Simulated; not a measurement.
# Cd2, r2SCAN: a self-consistent calculation at fixed positions

Program: an electronic-structure code (development build), plane waves with its own PAW datasets. The cell is a crystal's, with a point defect. It was generated, and needn't be a real material.

## Input

Lengths are in Å, energies in eV and positions fractional. Keys for the starting density, mixing and convergence are left out.

```yaml
crystal:
  lattice:
    - [2.499369, 4.197069, 0.186385]
    - [-2.534485, 4.217344, 0.12046]
    - [0.046107, 0.123901, 3.483]
  atoms:
    - { symbol: Cd, position: [0.333825, 0.335786, 0.393682] }
    - { symbol: Cd, position: [0.675906, 0.668477, 0.58041] }
kpoints:
  mp_grid: { grid: [4, 4, 5], shift: [0.0, 0.5, 0.0] }
magnetization:
  spin_polarized: false
scf:
  occupations: { method: fermi_dirac }
  lower_state_search: "off"
hamiltonian:
  pseudopotentials: { kind: paw }
  xc: r2scan
basis:
  ecutwfc: 500
```

## Result

- Free energy: -16535.5242 eV per cell, -8267.7621 eV per atom (its zero depends on the PAW datasets)
- Energy extrapolated to zero smearing: -16535.5072 eV per cell
- Valence electrons: 40
- k-points at the start of the run: 40
- Spin: not polarised

Electrons near each atom are the smooth valence density's integral over a sphere (radii in Å: Cd 1.40). The spheres may overlap, only waves up to 11 Å⁻¹ are summed, and the values aren't ionic charges.

| Atom | Electrons |
|---|---|
| Cd 1 | 18.64 |
| Cd 2 | 18.64 |

Long-wave Fourier components of the smooth valence density, as its integral over the cell times exp(-iG·r), in electrons:

| h k l | d, Å | Re | Im |
|---|---|---|---|
| 0 1 0 | 4.335 | -16.3 | 0.22 |
| 1 0 0 | 4.298 | -15.4 | 0.47 |
| 1 1 0 | 4.199 | -16.7 | 0.73 |
| 0 0 1 | 3.475 | -24.4 | -1.99 |
| 1 0 1 | 2.785 | -2.26 | -0.12 |
| 1 1 1 | 2.777 | 23.1 | 0.86 |
| 0 1 1 | 2.730 | -1.47 | -0.10 |
| 0 1 -1 | 2.693 | 22.2 | -2.11 |
| 1 0 -1 | 2.627 | 21.4 | -2.41 |
| 1 1 -1 | 2.587 | -0.83 | 0.10 |
| 1 -1 0 | 2.516 | 23.5 | -0.40 |
| 1 2 0 | 2.456 | 23.0 | -1.32 |
| 2 1 0 | 2.436 | 22.8 | -1.70 |
| 0 2 0 | 2.168 | -10.0 | 0.27 |

This state isn't known to be the ground state.
